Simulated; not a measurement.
# IMgAs, PBEsol with spin-orbit coupling: a self-consistent calculation at fixed positions

Program: an electronic-structure code (development build), plane waves with its own PAW datasets. The cell is a known structure type with other elements put in, then strained and with its atoms displaced. It was generated, and needn't be a real material.

## Input

Lengths are in Å, energies in eV and positions fractional. Keys for the starting density, mixing and convergence are left out.

```yaml
crystal:
  lattice:
    - [-0.000462, 3.491267, 3.488167]
    - [3.489465, 0.002387, 3.485318]
    - [3.489752, 3.488705, 0.0021]
  atoms:
    - { symbol: I, position: [0.238416, 0.255619, 0.23442] }
    - { symbol: Mg, position: [0.023067, 0.005358, 0.976101] }
    - { symbol: As, position: [0.49779, 0.518721, 0.488783] }
kpoints:
  mp_grid: { grid: [5, 5, 5], shift: [0.0, 0.0, 0.0] }
magnetization:
  noncollinear: true
  spin_orbit: true
scf:
  occupations: { method: fermi_dirac, width: 0.0109 }
hamiltonian:
  pseudopotentials: { kind: paw_fr }
  xc: pbesol
basis:
  ecutwfc: 420
```

## Result

- Free energy: -14158.9577 eV per cell, -4719.6526 eV per atom (its zero depends on the PAW datasets)
- Energy extrapolated to zero smearing: -14158.9570 eV per cell
- Valence electrons: 42
- k-points at the start of the run: 63
- Spin: spinor wavefunctions, with every site's spin moment under 0.01 μB

Electrons near each atom are the smooth valence density's integral over a sphere (radii in Å: I 1.40, Mg 1.40, As 1.40). The spheres may overlap, only waves up to 11 Å⁻¹ are summed, and the values aren't ionic charges.

| Atom | Electrons |
|---|---|
| I 1 | 15.04 |
| Mg 2 | 8.70 |
| As 3 | 13.79 |

Long-wave Fourier components of the smooth valence density, as its integral over the cell times exp(-iG·r), in electrons:

| h k l | d, Å | Re | Im |
|---|---|---|---|
| 1 0 0 | 4.030 | -3.13 | -13.6 |
| 1 1 1 | 4.029 | -5.59 | 12.4 |
| 0 0 1 | 4.026 | -2.80 | -11.9 |
| 0 1 0 | 4.026 | -4.30 | -11.2 |
| 0 1 1 | 3.490 | 7.06 | -0.36 |
| 1 0 1 | 3.489 | 7.23 | -0.97 |
| 1 1 0 | 3.486 | 6.93 | -2.90 |
| 2 1 1 | 2.468 | 23.1 | 0.44 |
| 1 -1 0 | 2.467 | 23.3 | 1.31 |
| 1 1 2 | 2.467 | 23.0 | 3.03 |
| 1 0 -1 | 2.466 | 23.1 | -2.58 |
| 1 2 1 | 2.466 | 23.2 | -0.85 |
| 0 1 -1 | 2.464 | 23.1 | -3.90 |
| 2 0 1 | 2.105 | -3.26 | 5.10 |

This state isn't known to be the ground state.
